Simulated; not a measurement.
# Rh3BGd, PBE: a self-consistent calculation at fixed positions

Program: an electronic-structure code (development build), plane waves with its own PAW datasets. The cell matches entry 1511167 of the Crystallography Open Database, at 1.015 times its volume per atom.

## Input

Lengths are in Å, energies in eV and positions fractional. Keys for the starting density, mixing and convergence are left out.

```yaml
crystal:
  lattice:
    - [4.20402331, 0.0, 0.0]
    - [0.0, 4.20402331, 0.0]
    - [0.0, 0.0, 4.20402331]
  atoms:
    - { symbol: Rh, position: [0.0, 0.5, 0.5], spin: -1.0 }
    - { symbol: Rh, position: [0.5, 0.0, 0.5], spin: -1.0 }
    - { symbol: Rh, position: [0.5, 0.5, 0.0], spin: -1.0 }
    - { symbol: B, position: [0.5, 0.5, 0.5] }
    - { symbol: Gd, position: [0.0, 0.0, 0.0], spin: 7.0 }
kpoints:
  mp_grid: { grid: [4, 4, 4], shift: [0.5, 0.5, 0.5] }
magnetization:
  spin_polarized: true
scf:
  occupations: { method: fermi_dirac }
  lower_state_search: "off"
hamiltonian:
  pseudopotentials: { kind: paw }
  xc: pbe
basis:
  ecutwfc: 420
```

## Result

- Free energy: -28700.6342 eV per cell, -5740.1268 eV per atom (its zero depends on the PAW datasets)
- Energy extrapolated to zero smearing: -28700.5885 eV per cell
- Valence electrons: 72
- k-points at the start of the run: 4
- Spin: collinear
- Total spin moment of the cell: about 7.0 μB

Electrons near each atom are the smooth valence density's integral over a sphere (radii in Å: Rh 1.40, B 1.15, Gd 1.40). The spheres may overlap, only waves up to 11 Å⁻¹ are summed, and the values aren't ionic charges. The spin moments are the program's own, from other spheres that don't overlap.

| Atom | Electrons | Spin moment, μB |
|---|---|---|
| Rh 1 | 16.46 | -0.02 |
| Rh 2 | 16.46 | -0.02 |
| Rh 3 | 16.46 | -0.02 |
| B 4 | 3.39 | 0.00 |
| Gd 5 | 15.84 | 6.95 |

Long-wave Fourier components of the smooth valence density, as its integral over the cell times exp(-iG·r), in electrons:

| h k l | d, Å | Re | Im |
|---|---|---|---|
| 0 0 1 | 4.204 | -2.09 | 0.00 |
| 0 1 0 | 4.204 | -2.09 | 0.00 |
| 1 0 0 | 4.204 | -2.09 | 0.00 |
| 0 1 1 | 2.973 | 1.00 | 0.00 |
| 0 1 -1 | 2.973 | 1.00 | 0.00 |
| 1 0 1 | 2.973 | 1.00 | 0.00 |
| 1 0 -1 | 2.973 | 1.00 | 0.00 |
| 1 1 0 | 2.973 | 1.00 | 0.00 |
| 1 -1 0 | 2.973 | 1.00 | 0.00 |
| 1 1 1 | 2.427 | 33.4 | 0.00 |
| 1 1 -1 | 2.427 | 33.4 | 0.00 |
| 1 -1 1 | 2.427 | 33.4 | 0.00 |
| 1 -1 -1 | 2.427 | 33.4 | 0.00 |
| 0 0 2 | 2.102 | 29.1 | 0.00 |

This state isn't known to be the ground state.
